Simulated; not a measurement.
# NbIF6, PBE with spin-orbit coupling: a self-consistent calculation at fixed positions

Program: an electronic-structure code (development build), plane waves with its own PAW datasets. The cell is a known structure type with other elements put in, at an estimated volume. It was generated, and needn't be a real material.

## Input

Lengths are in Å, energies in eV and positions fractional. Keys for the starting density, mixing and convergence are left out.

```yaml
crystal:
  lattice:
    - [0.0, 6.100663, 0.0]
    - [6.100663, 0.0, 0.0]
    - [3.050331, 3.050331, -4.654065]
  atoms:
    - { symbol: Nb, position: [0.0, 0.0, 0.0], spin: 1, spin_axis: [0.48068, 0.48068, -0.73341] }
    - { symbol: I, position: [0.5, 0.5, 0.0] }
    - { symbol: F, position: [0.244, 0.244, 0.0] }
    - { symbol: F, position: [0.244, 0.756, 0.0] }
    - { symbol: F, position: [0.756, 0.756, 0.0] }
    - { symbol: F, position: [0.756, 0.244, 0.0] }
    - { symbol: F, position: [0.216, 0.216, 0.568] }
    - { symbol: F, position: [0.784, 0.784, 0.432] }
kpoints:
  mp_grid: { grid: [4, 4, 4], shift: [0.0, 0.0, 0.5] }
magnetization:
  noncollinear: true
  spin_orbit: true
scf:
  occupations: { method: fermi_dirac }
hamiltonian:
  pseudopotentials: { kind: paw_fr }
  xc: pbe
basis:
  ecutwfc: 420
```

## Result

- Free energy: -16918.7215 eV per cell, -2114.8402 eV per atom (its zero depends on the PAW datasets)
- Energy extrapolated to zero smearing: -16918.6554 eV per cell
- Valence electrons: 72
- k-points at the start of the run: 20
- Spin: spinor wavefunctions
- Total spin moment of the cell: about (0.8, 0.8, 0.0) μB

Electrons near each atom are the smooth valence density's integral over a sphere (radii in Å: Nb 1.40, I 1.40, F 0.96). The spheres may overlap, only waves up to 11 Å⁻¹ are summed, and the values aren't ionic charges. The spin moments are the program's own, under a smooth weight round each atom that overlaps its neighbours', so an atom can show some of a neighbour's spin and they needn't add up to the total.

| Atom | Electrons | Spin moment (x, y, z), μB |
|---|---|---|
| Nb 1 | 11.26 | 0.37, 0.37, 0.00 |
| I 2 | 14.89 | 0.14, 0.14, 0.00 |
| F 3 | 6.68 | 0.06, 0.06, 0.00 |
| F 4 | 6.68 | 0.06, 0.06, 0.00 |
| F 5 | 6.68 | 0.06, 0.06, 0.00 |
| F 6 | 6.68 | 0.06, 0.06, 0.00 |
| F 7 | 6.67 | 0.01, 0.01, 0.00 |
| F 8 | 6.67 | 0.01, 0.01, 0.00 |

Long-wave Fourier components of the smooth valence density, as its integral over the cell times exp(-iG·r), in electrons:

| h k l | d, Å | Re | Im |
|---|---|---|---|
| 0 1 0 | 5.102 | -0.22 | 0.00 |
| 1 0 0 | 5.102 | -0.22 | 0.00 |
| 0 1 1 | 5.102 | -0.22 | 0.00 |
| 1 0 1 | 5.102 | -0.22 | 0.00 |
| 0 0 1 | 4.654 | 35.9 | 0.00 |
| 1 -1 0 | 4.314 | 34.0 | 0.00 |
| 1 1 1 | 4.314 | 34.0 | 0.00 |
| 1 1 0 | 3.164 | 7.12 | 0.00 |
| 1 -1 1 | 3.164 | 7.12 | 0.00 |
| 1 -1 -1 | 3.164 | 7.12 | 0.00 |
| 1 1 2 | 3.164 | 7.12 | 0.00 |
| 0 2 1 | 3.050 | 5.99 | 0.00 |
| 2 0 1 | 3.050 | 5.99 | 0.00 |
| 0 1 -1 | 2.766 | -8.54 | 0.00 |

This state isn't known to be the ground state.
